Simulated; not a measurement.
# Cu2Ag2Cl2, PBE: a self-consistent calculation at fixed positions

Program: an electronic-structure code (development build), plane waves with its own PAW datasets. The cell is a known structure type with other elements put in, then strained and with its atoms displaced. It was generated, and needn't be a real material.

## Input

Lengths are in Å, energies in eV and positions fractional. Keys for the starting density, mixing and convergence are left out.

```yaml
crystal:
  lattice:
    - [4.17118, -0.014484, 0.035616]
    - [-0.014361, 4.106184, 0.004852]
    - [0.054746, 0.007522, 6.451493]
  atoms:
    - { symbol: Cu, position: [0.190401, 0.730517, 0.09829] }
    - { symbol: Cu, position: [0.772382, 0.244355, 0.892214] }
    - { symbol: Ag, position: [0.185406, 0.250807, 0.457166] }
    - { symbol: Ag, position: [0.761699, 0.778841, 0.558187] }
    - { symbol: Cl, position: [0.2711, 0.275774, 0.866068] }
    - { symbol: Cl, position: [0.732787, 0.767923, 0.12225] }
kpoints:
  mp_grid: { grid: [4, 5, 3], shift: [0.0, 0.0, 0.5] }
magnetization:
  spin_polarized: false
scf:
  occupations: { method: fermi_dirac }
  lower_state_search: "off"
hamiltonian:
  pseudopotentials: { kind: paw }
  xc: pbe
basis:
  ecutwfc: 420
```

## Result

- Free energy: -30588.4427 eV per cell, -5098.0738 eV per atom (its zero depends on the PAW datasets)
- Energy extrapolated to zero smearing: -30588.4182 eV per cell
- Valence electrons: 90
- k-points at the start of the run: 31
- Spin: not polarised

Electrons near each atom are the smooth valence density's integral over a sphere (radii in Å: Cu 1.40, Ag 1.40, Cl 1.28). The spheres may overlap, only waves up to 11 Å⁻¹ are summed, and the values aren't ionic charges.

| Atom | Electrons |
|---|---|
| Cu 1 | 18.99 |
| Cu 2 | 18.88 |
| Ag 3 | 17.95 |
| Ag 4 | 17.93 |
| Cl 5 | 6.52 |
| Cl 6 | 6.62 |

Long-wave Fourier components of the smooth valence density, as its integral over the cell times exp(-iG·r), in electrons:

| h k l | d, Å | Re | Im |
|---|---|---|---|
| 0 0 1 | 6.451 | 3.84 | 2.72 |
| 1 0 0 | 4.171 | 14.3 | 2.21 |
| 0 1 0 | 4.106 | 1.02 | -0.32 |
| 1 0 1 | 3.530 | -21.1 | -3.35 |
| 1 0 -1 | 3.475 | 19.6 | 2.92 |
| 0 1 1 | 3.468 | 12.3 | 2.86 |
| 0 1 -1 | 3.460 | -19.3 | -0.19 |
| 0 0 2 | 3.225 | 29.2 | -1.59 |
| 1 -1 0 | 2.936 | 2.27 | 6.06 |
| 1 1 0 | 2.916 | -2.97 | 4.67 |
| 1 -1 1 | 2.683 | -40.7 | -5.32 |
| 1 1 1 | 2.671 | 39.0 | 6.81 |
| 1 -1 -1 | 2.662 | -35.8 | -6.71 |
| 1 1 -1 | 2.643 | 35.1 | 6.03 |

This state isn't known to be the ground state.
